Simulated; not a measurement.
# Th2Br8, LDA: a self-consistent calculation at fixed positions

Program: an electronic-structure code (development build), plane waves with its own PAW datasets. The cell is strained, with displaced atoms. It was generated, and needn't be a real material.

## Input

Lengths are in Å, energies in eV and positions fractional. Keys for the starting density, mixing and convergence are left out.

```yaml
crystal:
  lattice:
    - [-4.60382, 4.755855, 3.920567]
    - [4.597521, -4.633531, 3.776308]
    - [4.560572, 4.590283, -3.783373]
  atoms:
    - { symbol: Th, position: [0.124182, 0.8774, 0.241593] }
    - { symbol: Th, position: [0.870702, 0.128206, 0.76121] }
    - { symbol: Br, position: [0.368889, 0.802614, 0.56104] }
    - { symbol: Br, position: [0.800764, 0.732081, 0.440426] }
    - { symbol: Br, position: [0.746248, 0.796809, 0.939891] }
    - { symbol: Br, position: [0.796411, 0.356915, 0.047691] }
    - { symbol: Br, position: [0.652594, 0.218344, 0.45116] }
    - { symbol: Br, position: [0.201953, 0.649297, 0.928436] }
    - { symbol: Br, position: [0.258517, 0.214331, 0.064395] }
    - { symbol: Br, position: [0.199231, 0.265069, 0.559955] }
kpoints:
  mp_grid: { grid: [3, 3, 3], shift: [0.0, 0.5, 0.0] }
magnetization:
  spin_polarized: false
scf:
  occupations: { method: fermi_dirac }
  lower_state_search: "off"
hamiltonian:
  pseudopotentials: { kind: paw }
  xc: lda
basis:
  ecutwfc: 420
```

## Result

- Free energy: -47312.1769 eV per cell, -4731.2177 eV per atom (its zero depends on the PAW datasets)
- Energy extrapolated to zero smearing: -47312.1769 eV per cell
- Valence electrons: 80
- k-points at the start of the run: 14
- Spin: not polarised

Electrons near each atom are the smooth valence density's integral over a sphere (radii in Å: Th 1.40, Br 1.40). The spheres may overlap, only waves up to 11 Å⁻¹ are summed, and the values aren't ionic charges.

| Atom | Electrons |
|---|---|
| Th 1 | 8.40 |
| Th 2 | 8.44 |
| Br 3 | 6.07 |
| Br 4 | 6.06 |
| Br 5 | 6.10 |
| Br 6 | 6.13 |
| Br 7 | 6.06 |
| Br 8 | 6.08 |
| Br 9 | 6.09 |
| Br 10 | 6.07 |

Long-wave Fourier components of the smooth valence density, as its integral over the cell times exp(-iG·r), in electrons:

| h k l | d, Å | Re | Im |
|---|---|---|---|
| 1 -1 0 | 6.571 | -0.05 | -0.11 |
| 0 0 1 | 6.510 | 0.79 | 1.11 |
| 1 0 0 | 6.030 | 11.2 | 0.70 |
| 1 0 -1 | 5.895 | 12.2 | 0.20 |
| 0 1 0 | 5.887 | 9.71 | -0.39 |
| 0 1 -1 | 5.852 | -9.51 | 0.20 |
| 1 -1 1 | 4.671 | -18.6 | -1.48 |
| 1 -1 -1 | 4.579 | 18.7 | 1.71 |
| 1 1 -1 | 3.847 | 1.03 | 0.33 |
| 2 -1 0 | 3.715 | 2.41 | -0.96 |
| 1 0 1 | 3.691 | 1.59 | -0.29 |
| 2 -1 -1 | 3.659 | -1.86 | 0.53 |
| 0 1 1 | 3.634 | -0.51 | -0.02 |
| 1 -2 1 | 3.629 | 0.53 | 0.34 |

This state isn't known to be the ground state.
